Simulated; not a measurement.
# O6CdV2, PBE +U: a self-consistent calculation at fixed positions

Program: an electronic-structure code (development build), plane waves with its own PAW datasets. The cell is strained, with displaced atoms. It was generated, and needn't be a real material.

## Input

Lengths are in Å, energies in eV and positions fractional. Keys for the starting density, mixing and convergence are left out.

```yaml
crystal:
  lattice:
    - [0.000388, 3.619435, 0.008003]
    - [4.731878, -1.809209, -0.005051]
    - [2.645576, -0.014232, -6.571032]
  atoms:
    - { symbol: O, position: [0.333523, 0.632312, 0.559805] }
    - { symbol: O, position: [0.733922, 0.401881, 0.432845] }
    - { symbol: Cd, position: [0.936795, 0.00168, 0.019121] }
    - { symbol: V, position: [0.184115, 0.364574, 0.373025], spin: 2.0 }
    - { symbol: V, position: [0.78985, 0.608889, 0.654219], spin: 2.0 }
    - { symbol: O, position: [0.337367, 0.668543, 0.141794] }
    - { symbol: O, position: [0.635449, 0.345508, 0.884221] }
    - { symbol: O, position: [0.031398, 0.072786, 0.296538] }
    - { symbol: O, position: [0.97257, 0.950616, 0.712409] }
kpoints:
  mp_grid: { grid: [5, 4, 3], shift: [0.0, 0.0, 0.5] }
magnetization:
  spin_polarized: true
scf:
  occupations: { method: cold, width: 0.1641 }
  lower_state_search: "off"
hamiltonian:
  pseudopotentials: { kind: paw }
  xc: pbe
  hubbard:
    projectors: all-electron-ortho-atomic
    sites: [{ species: V, l: d, u: 3.95, j: 0.99 }]
basis:
  ecutwfc: 420
```

## Result

- Free energy: -17480.7416 eV per cell, -1942.3046 eV per atom (its zero depends on the PAW datasets)
- Energy extrapolated to zero smearing: -17480.7416 eV per cell
- Valence electrons: 82
- k-points at the start of the run: 31
- Spin: collinear, with every site's spin moment under 0.01 μB

Electrons near each atom are the smooth valence density's integral over a sphere (radii in Å: O 0.95, Cd 1.40, V 1.40). The spheres may overlap, only waves up to 11 Å⁻¹ are summed, and the values aren't ionic charges.

| Atom | Electrons |
|---|---|
| O 1 | 5.73 |
| O 2 | 5.76 |
| Cd 3 | 18.68 |
| V 4 | 14.14 |
| V 5 | 13.84 |
| O 6 | 5.67 |
| O 7 | 5.72 |
| O 8 | 5.74 |
| O 9 | 5.60 |

Long-wave Fourier components of the smooth valence density, as its integral over the cell times exp(-iG·r), in electrons:

| h k l | d, Å | Re | Im |
|---|---|---|---|
| 0 0 1 | 6.570 | -2.16 | -1.74 |
| 0 1 1 | 4.510 | 15.3 | -2.12 |
| 0 1 0 | 4.389 | -1.79 | -0.92 |
| 1 0 0 | 3.348 | 19.7 | 6.00 |
| 1 -1 0 | 3.344 | 22.5 | 6.23 |
| 0 0 2 | 3.285 | 8.35 | -1.97 |
| 0 1 2 | 3.284 | 29.7 | -5.67 |
| 1 -1 -1 | 3.174 | -10.1 | 2.56 |
| 1 0 1 | 3.166 | -9.62 | 2.80 |
| 0 1 -1 | 3.147 | 30.9 | 2.77 |
| 1 0 -1 | 2.829 | 19.5 | 8.15 |
| 1 -1 1 | 2.818 | 22.3 | 3.21 |
| 1 -1 -2 | 2.537 | 0.80 | 7.54 |
| 1 0 2 | 2.526 | 5.01 | 2.89 |

This state isn't known to be the ground state.
